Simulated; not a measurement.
# Ge12Cd2Pd2, r2SCAN: a self-consistent calculation at fixed positions

Program: an electronic-structure code (development build), plane waves with its own PAW datasets. The cell is a known structure type with other elements put in, at an estimated volume. It was generated, and needn't be a real material.

## Input

Lengths are in Å, energies in eV and positions fractional. Keys for the starting density, mixing and convergence are left out.

```yaml
crystal:
  lattice:
    - [2.781711, 5.03281, 0.0]
    - [-5.793789, 0.0, 0.0]
    - [-2.613906, -1.473108, 11.108768]
  atoms:
    - { symbol: Ge, position: [0.3599, 0.9432, 0.1337] }
    - { symbol: Ge, position: [0.6401, 0.0568, 0.8663] }
    - { symbol: Ge, position: [0.0299, 0.4812, 0.364] }
    - { symbol: Ge, position: [0.9701, 0.5188, 0.636] }
    - { symbol: Cd, position: [0.5, 0.5, 0.5] }
    - { symbol: Ge, position: [0.7533, 0.8751, 0.3644] }
    - { symbol: Ge, position: [0.2467, 0.1249, 0.6356] }
    - { symbol: Cd, position: [0.0, 0.0, 0.0] }
    - { symbol: Ge, position: [0.427, 0.178, 0.3679] }
    - { symbol: Ge, position: [0.573, 0.822, 0.6321] }
    - { symbol: Ge, position: [0.9785, 0.2632, 0.1323] }
    - { symbol: Ge, position: [0.0215, 0.7368, 0.8677] }
    - { symbol: Ge, position: [0.6546, 0.5465, 0.1375] }
    - { symbol: Ge, position: [0.3454, 0.4535, 0.8625] }
    - { symbol: Pd, position: [0.70029, 0.21634, 0.25005] }
    - { symbol: Pd, position: [0.29971, 0.78366, 0.74995] }
kpoints:
  mp_grid: { grid: [4, 4, 2], shift: [0.5, 0.5, 0.5] }
magnetization:
  spin_polarized: false
scf:
  occupations: { method: cold, width: 0.0228 }
  lower_state_search: "off"
hamiltonian:
  pseudopotentials: { kind: paw }
  xc: r2scan
basis:
  ecutwfc: 500
```

## Result

- Free energy: -82125.3794 eV per cell, -5132.8362 eV per atom (its zero depends on the PAW datasets)
- Energy extrapolated to zero smearing: -82125.3794 eV per cell
- Valence electrons: 244
- k-points at the start of the run: 16
- Spin: not polarised

Electrons near each atom are the smooth valence density's integral over a sphere (radii in Å: Ge 1.40, Cd 1.40, Pd 1.40). The spheres may overlap, only waves up to 11 Å⁻¹ are summed, and the values aren't ionic charges.

| Atom | Electrons |
|---|---|
| Ge 1 | 13.03 |
| Ge 2 | 13.03 |
| Ge 3 | 12.99 |
| Ge 4 | 12.99 |
| Cd 5 | 19.22 |
| Ge 6 | 13.04 |
| Ge 7 | 13.04 |
| Cd 8 | 19.22 |
| Ge 9 | 13.01 |
| Ge 10 | 13.01 |
| Ge 11 | 13.03 |
| Ge 12 | 13.03 |
| Ge 13 | 13.02 |
| Ge 14 | 13.02 |
| Pd 15 | 18.74 |
| Pd 16 | 18.74 |

Long-wave Fourier components of the smooth valence density, as its integral over the cell times exp(-iG·r), in electrons:

| h k l | d, Å | Re | Im |
|---|---|---|---|
| 0 0 2 | 5.554 | -13.8 | 0.00 |
| 0 1 0 | 5.021 | 7.53 | 0.00 |
| 1 0 0 | 4.989 | -11.8 | 0.00 |
| 1 -1 -1 | 4.895 | 4.14 | 0.00 |
| 0 1 1 | 4.837 | -10.7 | 0.00 |
| 1 -1 0 | 4.800 | -8.60 | 0.00 |
| 1 0 -1 | 4.793 | -9.31 | 0.00 |
| 0 1 -1 | 4.351 | 67.8 | 0.00 |
| 1 0 1 | 4.343 | 65.7 | 0.00 |
| 1 -1 -2 | 4.216 | 64.0 | 0.00 |
| 1 -1 1 | 4.039 | -7.02 | 0.00 |
| 0 1 2 | 4.016 | -5.62 | 0.00 |
| 1 0 -2 | 3.981 | 12.7 | 0.00 |
| 0 0 3 | 3.703 | 0.09 | 0.00 |

This state isn't known to be the ground state.
